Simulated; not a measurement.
# Bi4Pd2, a composed functional +U: a self-consistent calculation at fixed positions

Program: an electronic-structure code (development build), plane waves with its own PAW datasets. The cell matches entry 9012855 of the Crystallography Open Database, at 0.964 times its volume per atom.

## Input

Lengths are in Å, energies in eV and positions fractional. Keys for the starting density, mixing and convergence are left out.

```yaml
crystal:
  lattice:
    - [6.29182749, 2.09892204, 0.0]
    - [6.29182749, -2.09892204, 0.0]
    - [1.21870822, 0.0, -5.46114823]
  atoms:
    - { symbol: Bi, position: [0.156, 0.156, 0.679] }
    - { symbol: Bi, position: [0.844, 0.844, 0.321] }
    - { symbol: Bi, position: [0.576, 0.576, 0.204] }
    - { symbol: Bi, position: [0.424, 0.424, 0.796] }
    - { symbol: Pd, position: [0.226, 0.226, 0.18] }
    - { symbol: Pd, position: [0.774, 0.774, 0.82] }
kpoints:
  mp_grid: { grid: [5, 5, 4], shift: [0.0, 0.0, 0.5] }
magnetization:
  spin_polarized: false
scf:
  occupations: { method: fermi_dirac, width: 0.0743 }
  lower_state_search: "off"
hamiltonian:
  pseudopotentials: { kind: paw }
  xc: { exchange: { slater: 0.11, rpw86: 0.89 }, correlation: lyp }
  hubbard: { projectors: atomic, sites: [{ species: Pd, l: d, u_eff: 2.39 }] }
basis:
  ecutwfc: 420
```

## Result

- Free energy: -63626.7900 eV per cell, -10604.4650 eV per atom (its zero depends on the PAW datasets)
- Energy extrapolated to zero smearing: -63626.7634 eV per cell
- Valence electrons: 96
- k-points at the start of the run: 30
- Spin: not polarised

Electrons near each atom are the smooth valence density's integral over a sphere (radii in Å: Bi 1.40, Pd 1.40). The spheres may overlap, only waves up to 11 Å⁻¹ are summed, and the values aren't ionic charges.

| Atom | Electrons |
|---|---|
| Bi 1 | 12.89 |
| Bi 2 | 12.89 |
| Bi 3 | 12.88 |
| Bi 4 | 12.88 |
| Pd 5 | 17.52 |
| Pd 6 | 17.52 |

Eigenvalues of the Hubbard occupation matrices (for one spin):

- Pd 5 4d: 0.95 0.96 0.98 0.98 0.99
- Pd 6 4d: 0.95 0.96 0.98 0.98 0.99

Long-wave Fourier components of the smooth valence density, as its integral over the cell times exp(-iG·r), in electrons:

| h k l | d, Å | Re | Im |
|---|---|---|---|
| 1 1 0 | 6.141 | -25.8 | 0.00 |
| 0 0 1 | 5.461 | 9.83 | 0.00 |
| 1 1 1 | 4.610 | -11.7 | 0.00 |
| 0 1 0 | 3.972 | -2.48 | 0.00 |
| 1 0 0 | 3.972 | -2.48 | 0.00 |
| 1 1 -1 | 3.700 | 1.63 | 0.00 |
| 0 1 1 | 3.326 | -8.86 | 0.00 |
| 1 0 1 | 3.326 | -8.86 | 0.00 |
| 0 1 -1 | 3.110 | -4.45 | 0.00 |
| 1 0 -1 | 3.110 | -4.45 | 0.00 |
| 2 2 0 | 3.070 | 2.81 | 0.00 |
| 2 2 1 | 2.967 | -0.62 | 0.00 |
| 1 2 0 | 2.931 | -27.2 | 0.00 |
| 2 1 0 | 2.931 | -27.2 | 0.00 |

This state isn't known to be the ground state.
